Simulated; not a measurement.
# Cu2Se4Ga2, r2SCAN: a self-consistent calculation at fixed positions

Program: an electronic-structure code (development build), plane waves with its own PAW datasets. The cell is a crystal's, with a point defect. It was generated, and needn't be a real material.

## Input

Lengths are in Å, energies in eV and positions fractional. Keys for the starting density, mixing and convergence are left out.

```yaml
crystal:
  lattice:
    - [0.057844, 5.536005, -0.005259]
    - [5.961598, 0.057844, 0.023822]
    - [2.986054, 2.80215, -5.277106]
  atoms:
    - { symbol: Cu, position: [0.020387, 0.995936, 0.99537] }
    - { symbol: Cu, position: [0.748673, 0.265887, 0.476125] }
    - { symbol: Se, position: [0.368108, 0.33717, 0.754979] }
    - { symbol: Se, position: [0.619153, 0.113241, 0.248449] }
    - { symbol: Ga, position: [0.885916, 0.884688, 0.729617] }
    - { symbol: Se, position: [0.10801, 0.644566, 0.273608] }
    - { symbol: Se, position: [0.504588, 0.508686, 0.99304] }
    - { symbol: Ga, position: [0.266696, 0.739466, 0.490763] }
kpoints:
  mp_grid: { grid: [4, 4, 4], shift: [0.0, 0.0, 0.0] }
magnetization:
  spin_polarized: false
scf:
  occupations: { method: tetrahedron }
  lower_state_search: "off"
hamiltonian:
  pseudopotentials: { kind: paw }
  xc: r2scan
basis:
  ecutwfc: 500
```

## Result

- Free energy: -42754.8676 eV per cell, -5344.3585 eV per atom (its zero depends on the PAW datasets)
- Valence electrons: 128
- k-points at the start of the run: 36
- Spin: not polarised

Electrons near each atom are the smooth valence density's integral over a sphere (radii in Å: Cu 1.40, Se 1.40, Ga 1.40). The spheres may overlap, only waves up to 11 Å⁻¹ are summed, and the values aren't ionic charges.

| Atom | Electrons |
|---|---|
| Cu 1 | 18.73 |
| Cu 2 | 18.57 |
| Se 3 | 15.22 |
| Se 4 | 15.12 |
| Ga 5 | 12.04 |
| Se 6 | 15.21 |
| Se 7 | 15.01 |
| Ga 8 | 12.30 |

Long-wave Fourier components of the smooth valence density, as its integral over the cell times exp(-iG·r), in electrons:

| h k l | d, Å | Re | Im |
|---|---|---|---|
| 0 0 1 | 5.286 | -0.19 | -4.53 |
| 0 1 0 | 5.211 | 4.24 | -7.22 |
| 0 1 1 | 5.173 | 10.1 | 3.25 |
| 1 0 1 | 4.908 | 7.17 | -8.94 |
| 1 0 0 | 4.900 | 1.89 | 2.21 |
| 1 1 1 | 4.097 | 4.73 | -6.57 |
| 1 -1 0 | 4.016 | 0.12 | -7.08 |
| 1 1 0 | 3.245 | 47.7 | 38.8 |
| 1 1 2 | 3.232 | 52.0 | -39.4 |
| 1 -1 1 | 3.209 | 50.8 | 44.7 |
| 1 -1 -1 | 3.187 | 50.5 | -47.7 |
| 0 1 -1 | 3.045 | 2.78 | 4.25 |
| 0 1 2 | 3.022 | 1.68 | -6.39 |
| 0 2 1 | 2.980 | 9.14 | -0.81 |

This state isn't known to be the ground state.
